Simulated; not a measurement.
# Li6As2O8, LDA: a self-consistent calculation at fixed positions

Program: an electronic-structure code (development build), plane waves with its own PAW datasets. The cell is a known structure type with other elements put in, at an estimated volume. It was generated, and needn't be a real material.

## Input

Lengths are in Å, energies in eV and positions fractional. Keys for the starting density, mixing and convergence are left out.

```yaml
crystal:
  lattice:
    - [6.149722, 0.0, 0.0]
    - [0.0, 5.26915, 0.0]
    - [0.0, 0.0, 4.88297]
  atoms:
    - { symbol: Li, position: [0.2481, 0.3277, 0.986] }
    - { symbol: Li, position: [0.2519, 0.6723, 0.486] }
    - { symbol: Li, position: [0.7519, 0.3277, 0.986] }
    - { symbol: Li, position: [0.7481, 0.6723, 0.486] }
    - { symbol: Li, position: [0.5, 0.8428, 0.9893] }
    - { symbol: Li, position: [0.0, 0.1572, 0.4893] }
    - { symbol: As, position: [0.0, 0.8243, 0.0] }
    - { symbol: As, position: [0.5, 0.1757, 0.5] }
    - { symbol: O, position: [0.20777, 0.68676, 0.8961] }
    - { symbol: O, position: [0.29223, 0.31324, 0.3961] }
    - { symbol: O, position: [0.79223, 0.68676, 0.8961] }
    - { symbol: O, position: [0.70777, 0.31324, 0.3961] }
    - { symbol: O, position: [0.0, 0.1052, 0.9004] }
    - { symbol: O, position: [0.5, 0.8948, 0.4004] }
    - { symbol: O, position: [0.5, 0.1814, 0.8172] }
    - { symbol: O, position: [0.0, 0.8186, 0.3172] }
kpoints:
  mp_grid: { grid: [3, 4, 4], shift: [0.5, 0.0, 0.5] }
magnetization:
  spin_polarized: false
scf:
  occupations: { method: gaussian, width: 0.0514 }
  lower_state_search: "off"
hamiltonian:
  pseudopotentials: { kind: paw }
  xc: lda
basis:
  ecutwfc: 420
```

## Result

- Free energy: -15207.2498 eV per cell, -950.4531 eV per atom (its zero depends on the PAW datasets)
- Energy extrapolated to zero smearing: -15207.2498 eV per cell
- Valence electrons: 96
- k-points at the start of the run: 12
- Spin: not polarised

Electrons near each atom are the smooth valence density's integral over a sphere (radii in Å: Li 1.40, As 1.40, O 0.95). The spheres may overlap, only waves up to 11 Å⁻¹ are summed, and the values aren't ionic charges.

| Atom | Electrons |
|---|---|
| Li 1 | 3.68 |
| Li 2 | 3.68 |
| Li 3 | 3.68 |
| Li 4 | 3.68 |
| Li 5 | 3.41 |
| Li 6 | 3.41 |
| As 7 | 19.32 |
| As 8 | 19.32 |
| O 9 | 5.98 |
| O 10 | 5.98 |
| O 11 | 5.98 |
| O 12 | 5.98 |
| O 13 | 5.98 |
| O 14 | 5.98 |
| O 15 | 6.01 |
| O 16 | 6.01 |

Long-wave Fourier components of the smooth valence density, as its integral over the cell times exp(-iG·r), in electrons:

| h k l | d, Å | Re | Im |
|---|---|---|---|
| 0 1 0 | 5.269 | 14.3 | 0.00 |
| 1 1 0 | 4.001 | 0.00 | 24.8 |
| 1 -1 0 | 4.001 | 0.00 | -24.8 |
| 1 0 1 | 3.824 | 26.6 | -0.36 |
| 1 0 -1 | 3.824 | 26.6 | 0.36 |
| 0 1 1 | 3.582 | 1.14 | 21.4 |
| 0 1 -1 | 3.582 | -1.14 | 21.4 |
| 1 1 1 | 3.095 | 9.69 | -0.59 |
| 1 1 -1 | 3.095 | 9.69 | 0.59 |
| 1 -1 1 | 3.095 | 9.69 | -0.59 |
| 1 -1 -1 | 3.095 | 9.69 | 0.59 |
| 2 0 0 | 3.075 | 18.5 | 0.00 |
| 2 1 0 | 2.656 | 29.1 | 0.00 |
| 2 -1 0 | 2.656 | 29.1 | 0.00 |

This state isn't known to be the ground state.
